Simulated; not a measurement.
# Cu2O4Cr2, PBE +U: a self-consistent calculation at fixed positions

Program: an electronic-structure code (development build), plane waves with its own PAW datasets. The cell matches entry 8104066 of the Crystallography Open Database, at 1.028 times its volume per atom.

## Input

Lengths are in Å, energies in eV and positions fractional. Keys for the starting density, mixing and convergence are left out.

```yaml
crystal:
  lattice:
    - [1.50050542, 0.86632059, 5.75292989]
    - [-3.00101083, 1.73264118, 11.50585978]
    - [0.0, -1.73263109, 5.75292989]
  atoms:
    - { symbol: Cu, position: [0.0, 0.0, 0.0] }
    - { symbol: Cu, position: [0.0, 0.5, 0.0] }
    - { symbol: O, position: [0.10792, 0.05396, 0.10792] }
    - { symbol: O, position: [0.10792, 0.55396, 0.10792] }
    - { symbol: O, position: [0.89208, 0.44604, 0.89208] }
    - { symbol: O, position: [0.89208, 0.94604, 0.89208] }
    - { symbol: Cr, position: [0.5, 0.25, 0.5] }
    - { symbol: Cr, position: [0.5, 0.75, 0.5] }
kpoints:
  mp_grid: { grid: [7, 4, 7], shift: [0.0, 0.0, 0.0] }
magnetization:
  spin_polarized: true
scf:
  occupations: { method: fermi_dirac, width: 0.0116 }
hamiltonian:
  pseudopotentials: { kind: paw }
  xc: pbe
  hubbard:
    projectors: all-electron-ortho-atomic
    sites:
      - { species: Cr, l: d, u_eff: 5.64 }
      - { species: Cu, l: d, u_eff: 5.73 }
basis:
  ecutwfc: 420
```

## Result

- Free energy: -22269.5419 eV per cell, -2783.6927 eV per atom (its zero depends on the PAW datasets)
- Energy extrapolated to zero smearing: -22269.5419 eV per cell
- Valence electrons: 90
- k-points at the start of the run: 60
- Spin: collinear
- Total spin moment of the cell: about 6.0 μB

Electrons near each atom are the smooth valence density's integral over a sphere (radii in Å: Cu 1.40, O 0.95, Cr 1.40). The spheres may overlap, only waves up to 11 Å⁻¹ are summed, and the values aren't ionic charges. The spin moments are the program's own, from other spheres that don't overlap.

| Atom | Electrons | Spin moment, μB |
|---|---|---|
| Cu 1 | 18.89 | -0.01 |
| Cu 2 | 18.89 | -0.01 |
| O 3 | 5.77 | -0.06 |
| O 4 | 5.77 | -0.06 |
| O 5 | 5.77 | -0.06 |
| O 6 | 5.77 | -0.06 |
| Cr 7 | 13.92 | 2.55 |
| Cr 8 | 13.92 | 2.55 |

Long-wave Fourier components of the smooth valence density, as its integral over the cell times exp(-iG·r), in electrons:

| h k l | d, Å | Re | Im |
|---|---|---|---|
| 1 2 1 | 5.753 | 0.63 | 0.00 |
| 2 4 2 | 2.877 | 36.2 | 0.00 |
| 0 2 0 | 2.570 | 22.8 | 0.00 |
| 0 0 1 | 2.570 | 22.8 | 0.00 |
| 1 0 0 | 2.570 | 22.8 | 0.00 |
| 0 2 1 | 2.489 | 46.0 | 0.00 |
| 1 2 0 | 2.489 | 46.0 | 0.00 |
| 1 0 1 | 2.489 | 46.0 | 0.00 |
| 1 4 1 | 2.226 | 26.9 | 0.00 |
| 1 2 2 | 2.226 | 26.9 | 0.00 |
| 2 2 1 | 2.226 | 26.9 | 0.00 |
| 1 4 2 | 2.076 | -2.52 | 0.00 |
| 2 4 1 | 2.076 | -2.52 | 0.00 |
| 2 2 2 | 2.076 | -2.52 | 0.00 |

This state isn't known to be the ground state.
